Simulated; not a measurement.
# Ce4As4Rh4, r2SCAN: a self-consistent calculation at fixed positions

Program: an electronic-structure code (development build), plane waves with its own PAW datasets. The cell matches entry 1521878 of the Crystallography Open Database, at 0.977 times its volume per atom.

## Input

Lengths are in Å, energies in eV and positions fractional. Keys for the starting density, mixing and convergence are left out.

```yaml
crystal:
  lattice:
    - [7.477145, 0.0, 0.0]
    - [0.0, 4.274965, 0.0]
    - [0.0, 0.0, 7.308651]
  atoms:
    - { symbol: Ce, position: [0.9982, 0.25, 0.7278] }
    - { symbol: Ce, position: [0.5018, 0.75, 0.2278] }
    - { symbol: Ce, position: [0.4982, 0.25, 0.7722] }
    - { symbol: Ce, position: [0.0018, 0.75, 0.2722] }
    - { symbol: As, position: [0.2361, 0.25, 0.0875] }
    - { symbol: As, position: [0.2639, 0.75, 0.5875] }
    - { symbol: As, position: [0.7361, 0.25, 0.4125] }
    - { symbol: As, position: [0.7639, 0.75, 0.9125] }
    - { symbol: Rh, position: [0.2788, 0.25, 0.4242] }
    - { symbol: Rh, position: [0.2212, 0.75, 0.9242] }
    - { symbol: Rh, position: [0.7788, 0.25, 0.0758] }
    - { symbol: Rh, position: [0.7212, 0.75, 0.5758] }
kpoints:
  mp_grid: { grid: [3, 4, 3], shift: [0.5, 0.0, 0.0] }
magnetization:
  spin_polarized: false
scf:
  occupations: { method: fermi_dirac }
  lower_state_search: standard
hamiltonian:
  pseudopotentials: { kind: paw }
  xc: r2scan
basis:
  ecutwfc: 500
```

## Result

- Free energy: -71493.0220 eV per cell, -5957.7518 eV per atom (its zero depends on the PAW datasets)
- Energy extrapolated to zero smearing: -71492.8627 eV per cell
- Valence electrons: 176
- k-points at the start of the run: 12
- Spin: not polarised

Electrons near each atom are the smooth valence density's integral over a sphere (radii in Å: Ce 1.40, As 1.40, Rh 1.40). The spheres may overlap, only waves up to 11 Å⁻¹ are summed, and the values aren't ionic charges.

| Atom | Electrons |
|---|---|
| Ce 1 | 9.36 |
| Ce 2 | 9.36 |
| Ce 3 | 9.36 |
| Ce 4 | 9.36 |
| As 5 | 14.50 |
| As 6 | 14.50 |
| As 7 | 14.50 |
| As 8 | 14.50 |
| Rh 9 | 16.52 |
| Rh 10 | 16.52 |
| Rh 11 | 16.52 |
| Rh 12 | 16.52 |

Long-wave Fourier components of the smooth valence density, as its integral over the cell times exp(-iG·r), in electrons:

| h k l | d, Å | Re | Im |
|---|---|---|---|
| 1 0 1 | 5.227 | 8.41 | 0.00 |
| 1 0 -1 | 5.227 | 8.41 | 0.00 |
| 2 0 0 | 3.739 | -67.1 | 0.00 |
| 0 1 1 | 3.690 | -22.4 | 0.00 |
| 0 1 -1 | 3.690 | 22.4 | 0.00 |
| 0 0 2 | 3.654 | 26.1 | 0.00 |
| 2 0 1 | 3.328 | 3.09 | 0.00 |
| 2 0 -1 | 3.328 | -3.09 | 0.00 |
| 1 1 1 | 3.309 | 4.19 | 0.00 |
| 1 1 -1 | 3.309 | 4.19 | 0.00 |
| 1 -1 1 | 3.309 | -4.19 | 0.00 |
| 1 -1 -1 | 3.309 | -4.19 | 0.00 |
| 1 0 2 | 3.283 | -0.83 | 0.00 |
| 1 0 -2 | 3.283 | 0.83 | 0.00 |

This state isn't known to be the ground state.
